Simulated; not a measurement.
# O6HfNa2H6, a composed functional: a self-consistent calculation at fixed positions

Program: an electronic-structure code (development build), plane waves with its own PAW datasets. The cell is strained, with displaced atoms. It was generated, and needn't be a real material.

## Input

Lengths are in Å, energies in eV and positions fractional. Keys for the starting density, mixing and convergence are left out.

```yaml
crystal:
  lattice:
    - [2.918434, 1.74063, 4.466399]
    - [-2.976008, 1.670743, 4.528451]
    - [-0.089311, -3.60597, 4.56862]
  atoms:
    - { symbol: O, position: [0.597481, 0.866626, 0.272159] }
    - { symbol: O, position: [0.283717, 0.580238, 0.879337] }
    - { symbol: O, position: [0.868265, 0.283065, 0.587287] }
    - { symbol: O, position: [0.411007, 0.131814, 0.710042] }
    - { symbol: O, position: [0.705489, 0.415271, 0.13793] }
    - { symbol: O, position: [0.130386, 0.717015, 0.401972] }
    - { symbol: Hf, position: [0.507754, 0.500383, 0.498603] }
    - { symbol: Na, position: [0.83925, 0.827943, 0.821737] }
    - { symbol: Na, position: [0.154673, 0.176749, 0.172237] }
    - { symbol: H, position: [0.636109, 0.928558, 0.37887] }
    - { symbol: H, position: [0.376186, 0.643332, 0.925725] }
    - { symbol: H, position: [0.937629, 0.367774, 0.643116] }
    - { symbol: H, position: [0.347497, 0.068409, 0.628364] }
    - { symbol: H, position: [0.628878, 0.355276, 0.072568] }
    - { symbol: H, position: [0.065059, 0.614906, 0.362146] }
kpoints:
  mp_grid: { grid: [4, 4, 4], shift: [0.0, 0.5, 0.5] }
magnetization:
  spin_polarized: false
scf:
  occupations: { method: fermi_dirac }
  lower_state_search: "off"
hamiltonian:
  pseudopotentials: { kind: paw }
  xc: { exchange: r2scan, correlation: pbe }
basis:
  ecutwfc: 500
```

## Result

- Free energy: -22226.3791 eV per cell, -1481.7586 eV per atom (its zero depends on the PAW datasets)
- Energy extrapolated to zero smearing: -22226.3791 eV per cell
- Valence electrons: 86
- k-points at the start of the run: 32
- Spin: not polarised

Electrons near each atom are the smooth valence density's integral over a sphere (radii in Å: O 0.95, Hf 1.40, Na 1.40, H 0.66). The spheres may overlap, only waves up to 11 Å⁻¹ are summed, and the values aren't ionic charges.

| Atom | Electrons |
|---|---|
| O 1 | 5.93 |
| O 2 | 5.96 |
| O 3 | 5.99 |
| O 4 | 5.95 |
| O 5 | 5.99 |
| O 6 | 5.94 |
| Hf 7 | 24.41 |
| Na 8 | 8.39 |
| Na 9 | 8.39 |
| H 10 | 1.06 |
| H 11 | 1.20 |
| H 12 | 1.10 |
| H 13 | 1.12 |
| H 14 | 1.21 |
| H 15 | 1.10 |

Long-wave Fourier components of the smooth valence density, as its integral over the cell times exp(-iG·r), in electrons:

| h k l | d, Å | Re | Im |
|---|---|---|---|
| 0 0 1 | 4.990 | -19.0 | -0.90 |
| 1 0 0 | 4.806 | -17.9 | 1.31 |
| 0 1 0 | 4.784 | -19.4 | -0.16 |
| 1 1 1 | 4.519 | -33.9 | 0.55 |
| 0 1 1 | 4.192 | 15.1 | 1.19 |
| 1 1 0 | 4.125 | 15.9 | -0.51 |
| 1 0 1 | 4.067 | 15.5 | -1.33 |
| 1 0 -1 | 3.065 | 16.4 | -1.38 |
| 0 1 -1 | 3.004 | 16.1 | -0.32 |
| 1 -1 0 | 2.946 | 17.4 | -0.35 |
| 1 1 2 | 2.893 | 8.27 | 0.06 |
| 1 2 1 | 2.830 | 8.51 | -0.78 |
| 2 1 1 | 2.799 | 6.92 | -1.91 |
| 1 1 -1 | 2.592 | -4.00 | 1.60 |

This state isn't known to be the ground state.
